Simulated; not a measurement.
# Cs2Cl6Os, a composed functional: a self-consistent calculation at fixed positions

Program: an electronic-structure code (development build), plane waves with its own PAW datasets. The cell is a known structure type with other elements put in, at an estimated volume. It was generated, and needn't be a real material.

## Input

Lengths are in Å, energies in eV and positions fractional. Keys for the starting density, mixing and convergence are left out.

```yaml
crystal:
  lattice:
    - [0.0, 5.16634, 5.16634]
    - [5.16634, 0.0, 5.16634]
    - [5.16634, 5.16634, 0.0]
  atoms:
    - { symbol: Cs, position: [0.25, 0.25, 0.25] }
    - { symbol: Cs, position: [0.75, 0.75, 0.75] }
    - { symbol: Cl, position: [0.7698, 0.2302, 0.2302] }
    - { symbol: Cl, position: [0.2302, 0.7698, 0.2302] }
    - { symbol: Cl, position: [0.2302, 0.7698, 0.7698] }
    - { symbol: Cl, position: [0.7698, 0.2302, 0.7698] }
    - { symbol: Cl, position: [0.2302, 0.2302, 0.7698] }
    - { symbol: Cl, position: [0.7698, 0.7698, 0.2302] }
    - { symbol: Os, position: [0.0, 0.0, 0.0] }
kpoints:
  mp_grid: { grid: [2, 2, 2], shift: [0, 0, 0] }
magnetization:
  spin_polarized: false
scf:
  occupations: { method: methfessel_paxton, width: 0.1535 }
hamiltonian:
  pseudopotentials: { kind: paw }
  xc: { preset: r2scan0, exx: 0.087 }
basis:
  ecutwfc: 500
```

## Result

The hybrid ran on the mesh above. Its free energy and density were then corrected to a 3×3×3 mesh, by adding the change that an r2SCAN run showed between the two meshes.

- Free energy: -29281.3535 eV per cell, -3253.4837 eV per atom (its zero depends on the PAW datasets)
- Valence electrons: 76
- k-points at the start of the run: 3
- Spin: not polarised

Electrons near each atom are the smooth valence density's integral over a sphere (radii in Å: Cs 1.40, Cl 1.28, Os 1.40). The spheres may overlap, only waves up to 11 Å⁻¹ are summed, and the values aren't ionic charges.

| Atom | Electrons |
|---|---|
| Cs 1 | 6.68 |
| Cs 2 | 6.68 |
| Cl 3 | 6.23 |
| Cl 4 | 6.23 |
| Cl 5 | 6.23 |
| Cl 6 | 6.23 |
| Cl 7 | 6.23 |
| Cl 8 | 6.23 |
| Os 9 | 14.70 |

Long-wave Fourier components of the smooth valence density, as its integral over the cell times exp(-iG·r), in electrons:

| h k l | d, Å | Re | Im |
|---|---|---|---|
| 0 0 1 | 5.966 | 17.9 | 0.00 |
| 0 1 0 | 5.966 | 17.9 | 0.00 |
| 1 0 0 | 5.966 | 17.9 | 0.00 |
| 1 1 1 | 5.966 | 17.9 | 0.00 |
| 0 1 1 | 5.166 | 12.4 | 0.00 |
| 1 0 1 | 5.166 | 12.4 | 0.00 |
| 1 1 0 | 5.166 | 12.4 | 0.00 |
| 1 2 1 | 3.653 | 10.5 | 0.00 |
| 2 1 1 | 3.653 | 10.5 | 0.00 |
| 0 1 -1 | 3.653 | 10.5 | 0.00 |
| 1 0 -1 | 3.653 | 10.5 | 0.00 |
| 1 1 2 | 3.653 | 10.5 | 0.00 |
| 1 -1 0 | 3.653 | 10.5 | 0.00 |
| 0 1 2 | 3.115 | 8.39 | 0.00 |

This state isn't known to be the ground state.
